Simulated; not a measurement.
# As4Pa2, a composed functional: a self-consistent calculation at fixed positions

Program: an electronic-structure code (development build), plane waves with its own PAW datasets. The cell is strained, with displaced atoms. It was generated, and needn't be a real material.

## Input

Lengths are in Å, energies in eV and positions fractional. Keys for the starting density, mixing and convergence are left out.

```yaml
crystal:
  lattice:
    - [4.178452, -0.029554, -0.007834]
    - [-0.029554, 4.083166, 0.009355]
    - [-0.016045, 0.019161, 8.078129]
  atoms:
    - { symbol: As, position: [0.01586, 0.492961, 0.337501] }
    - { symbol: As, position: [0.472685, 0.04677, 0.670664] }
    - { symbol: As, position: [0.003606, 0.01235, 0.024242] }
    - { symbol: As, position: [0.482546, 0.535474, 0.019794] }
    - { symbol: Pa, position: [0.999523, 0.473942, 0.741715] }
    - { symbol: Pa, position: [0.554155, 0.974245, 0.266447] }
kpoints:
  mp_grid: { grid: [4, 5, 3], shift: [0.0, 0.0, 0.0] }
magnetization:
  spin_polarized: false
scf:
  occupations: { method: fermi_dirac }
  lower_state_search: "off"
hamiltonian:
  pseudopotentials: { kind: paw }
  xc: { exchange: { rpbe: 0.7, slater: 0.3 }, correlation: pbe }
basis:
  ecutwfc: 420
```

## Result

- Free energy: -46338.0242 eV per cell, -7723.0040 eV per atom (its zero depends on the PAW datasets)
- Energy extrapolated to zero smearing: -46337.9431 eV per cell
- Valence electrons: 86
- k-points at the start of the run: 31
- Spin: not polarised

Electrons near each atom are the smooth valence density's integral over a sphere (radii in Å: As 1.40, Pa 1.40). The spheres may overlap, only waves up to 11 Å⁻¹ are summed, and the values aren't ionic charges.

| Atom | Electrons |
|---|---|
| As 1 | 14.15 |
| As 2 | 14.17 |
| As 3 | 14.15 |
| As 4 | 14.14 |
| Pa 5 | 9.67 |
| Pa 6 | 9.78 |

Long-wave Fourier components of the smooth valence density, as its integral over the cell times exp(-iG·r), in electrons:

| h k l | d, Å | Re | Im |
|---|---|---|---|
| 0 0 1 | 8.078 | 12.0 | -3.48 |
| 1 0 0 | 4.178 | 0.56 | -2.31 |
| 0 1 0 | 4.083 | -0.19 | -2.32 |
| 0 0 2 | 4.039 | -3.24 | -5.13 |
| 1 0 -1 | 3.717 | -3.03 | 7.26 |
| 1 0 1 | 3.705 | 2.47 | -7.59 |
| 0 1 1 | 3.651 | 5.41 | 9.83 |
| 0 1 -1 | 3.637 | -4.10 | -3.05 |
| 1 -1 0 | 2.941 | -7.67 | 3.68 |
| 1 0 -2 | 2.909 | 1.56 | -16.6 |
| 1 1 0 | 2.899 | -8.54 | -0.31 |
| 1 0 2 | 2.898 | -0.69 | 13.8 |
| 0 1 2 | 2.878 | -2.41 | -12.8 |
| 0 1 -2 | 2.865 | 1.33 | 19.1 |

This state isn't known to be the ground state.
